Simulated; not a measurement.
# S8Be4Si4, r2SCAN: a self-consistent calculation at fixed positions

Program: an electronic-structure code (development build), plane waves with its own PAW datasets. The cell is a known structure type with other elements put in, then strained and with its atoms displaced. It was generated, and needn't be a real material.

## Input

Lengths are in Å, energies in eV and positions fractional. Keys for the starting density, mixing and convergence are left out.

```yaml
crystal:
  lattice:
    - [5.571507, -0.044055, 0.038464]
    - [-0.050871, 6.680888, 0.014776]
    - [0.036123, 0.012017, 5.379891]
  atoms:
    - { symbol: S, position: [0.097779, 0.124085, 0.368459] }
    - { symbol: S, position: [0.944758, 0.847015, 0.87736] }
    - { symbol: S, position: [0.434118, 0.597108, 0.864946] }
    - { symbol: S, position: [0.549069, 0.356922, 0.377788] }
    - { symbol: Be, position: [0.097623, 0.596052, 0.951523] }
    - { symbol: Be, position: [0.883987, 0.366451, 0.502825] }
    - { symbol: Be, position: [0.410731, 0.125073, 0.480374] }
    - { symbol: Be, position: [0.601487, 0.846301, 0.989622] }
    - { symbol: S, position: [0.083889, 0.625604, 0.375644] }
    - { symbol: S, position: [0.928787, 0.395819, 0.838536] }
    - { symbol: S, position: [0.472879, 0.098685, 0.895701] }
    - { symbol: S, position: [0.574653, 0.867072, 0.396532] }
    - { symbol: Si, position: [0.066438, 0.12601, 0.025697] }
    - { symbol: Si, position: [0.925472, 0.88927, 0.525892] }
    - { symbol: Si, position: [0.432895, 0.63732, 0.503373] }
    - { symbol: Si, position: [0.578767, 0.394707, 0.956036] }
kpoints:
  mp_grid: { grid: [3, 3, 4], shift: [0.0, 0.0, 0.0] }
magnetization:
  spin_polarized: false
scf:
  occupations: { method: tetrahedron }
  lower_state_search: "off"
hamiltonian:
  pseudopotentials: { kind: paw }
  xc: r2scan
basis:
  ecutwfc: 500
```

## Result

- Free energy: -10162.3126 eV per cell, -635.1445 eV per atom (its zero depends on the PAW datasets)
- Valence electrons: 72
- k-points at the start of the run: 19
- Spin: not polarised

Electrons near each atom are the smooth valence density's integral over a sphere (radii in Å: S 1.32, Be 1.31, Si 1.40). The spheres may overlap, only waves up to 11 Å⁻¹ are summed, and the values aren't ionic charges.

| Atom | Electrons |
|---|---|
| S 1 | 6.27 |
| S 2 | 6.12 |
| S 3 | 6.56 |
| S 4 | 5.97 |
| Be 5 | 3.40 |
| Be 6 | 2.91 |
| Be 7 | 3.28 |
| Be 8 | 2.86 |
| S 9 | 5.81 |
| S 10 | 6.16 |
| S 11 | 5.79 |
| S 12 | 6.16 |
| Si 13 | 4.48 |
| Si 14 | 4.86 |
| Si 15 | 5.26 |
| Si 16 | 5.30 |

Long-wave Fourier components of the smooth valence density, as its integral over the cell times exp(-iG·r), in electrons:

| h k l | d, Å | Re | Im |
|---|---|---|---|
| 0 1 0 | 6.680 | -1.10 | 0.94 |
| 1 0 0 | 5.571 | -1.16 | -0.06 |
| 0 0 1 | 5.380 | -1.04 | 1.99 |
| 1 -1 0 | 4.311 | 2.14 | -0.69 |
| 1 1 0 | 4.246 | 1.89 | 1.22 |
| 0 1 1 | 4.199 | -2.04 | -4.46 |
| 0 1 -1 | 4.180 | 0.94 | 0.32 |
| 1 0 1 | 3.896 | -2.05 | 1.12 |
| 1 0 -1 | 3.844 | 2.54 | 0.57 |
| 1 -1 1 | 3.377 | -0.14 | -2.77 |
| 1 1 1 | 3.355 | -0.34 | 0.74 |
| 1 -1 -1 | 3.352 | -0.22 | 0.16 |
| 0 2 0 | 3.340 | 1.16 | -0.25 |
| 1 1 -1 | 3.311 | 0.38 | -0.16 |

This state isn't known to be the ground state.
